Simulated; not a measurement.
# BaCu2As2, a composed functional: a self-consistent calculation at fixed positions

Program: an electronic-structure code (development build), plane waves with its own PAW datasets. The cell is a known structure type with other elements put in, at an estimated volume. It was generated, and needn't be a real material.

## Input

Lengths are in Å, energies in eV and positions fractional. Keys for the starting density, mixing and convergence are left out.

```yaml
crystal:
  lattice:
    - [2.204886, 3.818975, 0.0]
    - [-2.204886, 3.818975, 0.0]
    - [0.0, 0.0, 7.244627]
  atoms:
    - { symbol: Ba, position: [0.0, 0.0, 0.0] }
    - { symbol: Cu, position: [0.3333, 0.3334, 0.6342] }
    - { symbol: Cu, position: [0.6667, 0.6666, 0.3658] }
    - { symbol: As, position: [0.3333, 0.3334, 0.2507] }
    - { symbol: As, position: [0.6667, 0.6666, 0.7493] }
kpoints:
  mp_grid: { grid: [3, 3, 2], shift: [0, 0, 0] }
magnetization:
  spin_polarized: false
scf:
  occupations: { method: fermi_dirac }
hamiltonian:
  pseudopotentials: { kind: paw }
  xc: { exchange: pbesol, correlation: pbesol, exx: { coeff: 0.175 } }
basis:
  ecutwfc: 420
```

## Result

The hybrid ran on the mesh above. Its free energy and density were then corrected to a 5×5×3 mesh, by adding the change that a PBEsol run showed between the two meshes.

- Free energy: -28718.4858 eV per cell, -5743.6972 eV per atom (its zero depends on the PAW datasets)
- Valence electrons: 78
- k-points at the start of the run: 8
- Spin: not polarised

Electrons near each atom are the smooth valence density's integral over a sphere (radii in Å: Ba 1.40, Cu 1.40, As 1.40). The spheres may overlap, only waves up to 11 Å⁻¹ are summed, and the values aren't ionic charges.

| Atom | Electrons |
|---|---|
| Ba 1 | 7.46 |
| Cu 2 | 18.24 |
| Cu 3 | 18.24 |
| As 4 | 13.93 |
| As 5 | 13.93 |

Long-wave Fourier components of the smooth valence density, as its integral over the cell times exp(-iG·r), in electrons:

| h k l | d, Å | Re | Im |
|---|---|---|---|
| 0 0 1 | 7.245 | -16.1 | 0.00 |
| 1 1 0 | 3.819 | -22.5 | 0.00 |
| 1 0 0 | 3.819 | -22.5 | 0.00 |
| 0 1 0 | 3.819 | -22.5 | 0.00 |
| 0 0 2 | 3.622 | -21.5 | 0.00 |
| 1 1 1 | 3.378 | 13.2 | 0.00 |
| 1 1 -1 | 3.378 | 15.4 | 0.00 |
| 1 0 1 | 3.378 | 15.4 | 0.00 |
| 1 0 -1 | 3.378 | 13.2 | 0.00 |
| 0 1 1 | 3.378 | 15.4 | 0.00 |
| 0 1 -1 | 3.378 | 13.2 | 0.00 |
| 1 1 2 | 2.628 | 36.7 | 0.00 |
| 1 1 -2 | 2.628 | -10.1 | 0.00 |
| 1 0 2 | 2.628 | -10.1 | 0.00 |

This state isn't known to be the ground state.
